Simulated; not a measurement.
# S4Cs2Ti2, PBE with spin-orbit coupling: a self-consistent calculation at fixed positions

Program: an electronic-structure code (development build), plane waves with its own PAW datasets. The cell is a known structure type with other elements put in, at an estimated volume. It was generated, and needn't be a real material.

## Input

Lengths are in Å, energies in eV and positions fractional. Keys for the starting density, mixing and convergence are left out.

```yaml
crystal:
  lattice:
    - [0.0, 0.0, 5.420216]
    - [7.130284, 0.0, 0.0]
    - [3.565142, 5.960238, -2.710108]
  atoms:
    - { symbol: S, position: [0.0, 0.244, 0.0] }
    - { symbol: S, position: [0.0, 0.756, 0.0] }
    - { symbol: Cs, position: [0.329, 0.671, 0.658] }
    - { symbol: Cs, position: [0.671, 0.329, 0.342] }
    - { symbol: Ti, position: [0.242, 0.0, 0.0], spin: 1, spin_axis: [0.86084, -0.50759, -0.03606] }
    - { symbol: Ti, position: [0.758, 0.0, 0.0], spin: 1, spin_axis: [0.86084, -0.50759, -0.03606] }
    - { symbol: S, position: [0.651, 0.849, 0.302] }
    - { symbol: S, position: [0.349, 0.151, 0.698] }
kpoints:
  mp_grid: { grid: [4, 3, 3], shift: [0.5, 0.0, 0.0] }
magnetization:
  noncollinear: true
  spin_orbit: true
scf:
  occupations: { method: fermi_dirac }
hamiltonian:
  pseudopotentials: { kind: paw_fr }
  xc: pbe
basis:
  ecutwfc: 420
```

## Result

- Free energy: -19967.8386 eV per cell, -2495.9798 eV per atom (its zero depends on the PAW datasets)
- Energy extrapolated to zero smearing: -19967.7845 eV per cell
- Valence electrons: 66
- k-points at the start of the run: 18
- Spin: spinor wavefunctions
- Total spin moment of the cell: about (0.8, -0.5, 0.0) μB

Electrons near each atom are the smooth valence density's integral over a sphere (radii in Å: S 1.32, Cs 1.40, Ti 1.40). The spheres may overlap, only waves up to 11 Å⁻¹ are summed, and the values aren't ionic charges. The spin moments are the program's own, under a smooth weight round each atom that overlaps its neighbours', so an atom can show some of a neighbour's spin and they needn't add up to the total.

| Atom | Electrons | Spin moment (x, y, z), μB |
|---|---|---|
| S 1 | 5.57 | 0.03, -0.01, 0.00 |
| S 2 | 5.57 | 0.03, -0.01, 0.00 |
| Cs 3 | 6.69 | 0.00, 0.00, 0.00 |
| Cs 4 | 6.69 | 0.00, 0.00, 0.00 |
| Ti 5 | 11.66 | 0.28, -0.17, -0.01 |
| Ti 6 | 11.66 | 0.28, -0.17, -0.01 |
| S 7 | 5.49 | 0.00, 0.00, 0.00 |
| S 8 | 5.49 | 0.00, 0.00, 0.00 |

Long-wave Fourier components of the smooth valence density, as its integral over the cell times exp(-iG·r), in electrons:

| h k l | d, Å | Re | Im |
|---|---|---|---|
| 0 1 0 | 6.119 | 20.7 | 0.00 |
| 0 1 1 | 6.119 | 20.7 | 0.00 |
| 0 0 1 | 5.960 | 20.2 | 0.00 |
| 1 0 0 | 4.934 | -0.66 | 0.00 |
| 1 0 -1 | 4.934 | -0.66 | 0.00 |
| 1 1 0 | 4.315 | 3.07 | 0.00 |
| 1 -1 -1 | 4.315 | 3.07 | 0.00 |
| 0 2 1 | 3.565 | 24.6 | 0.00 |
| 1 1 1 | 3.495 | -1.01 | 0.00 |
| 1 1 -1 | 3.495 | -1.01 | 0.00 |
| 1 -1 0 | 3.495 | -1.01 | 0.00 |
| 1 -1 -2 | 3.495 | -1.01 | 0.00 |
| 0 1 2 | 3.471 | 17.9 | 0.00 |
| 0 1 -1 | 3.471 | 17.9 | 0.00 |

This state isn't known to be the ground state.
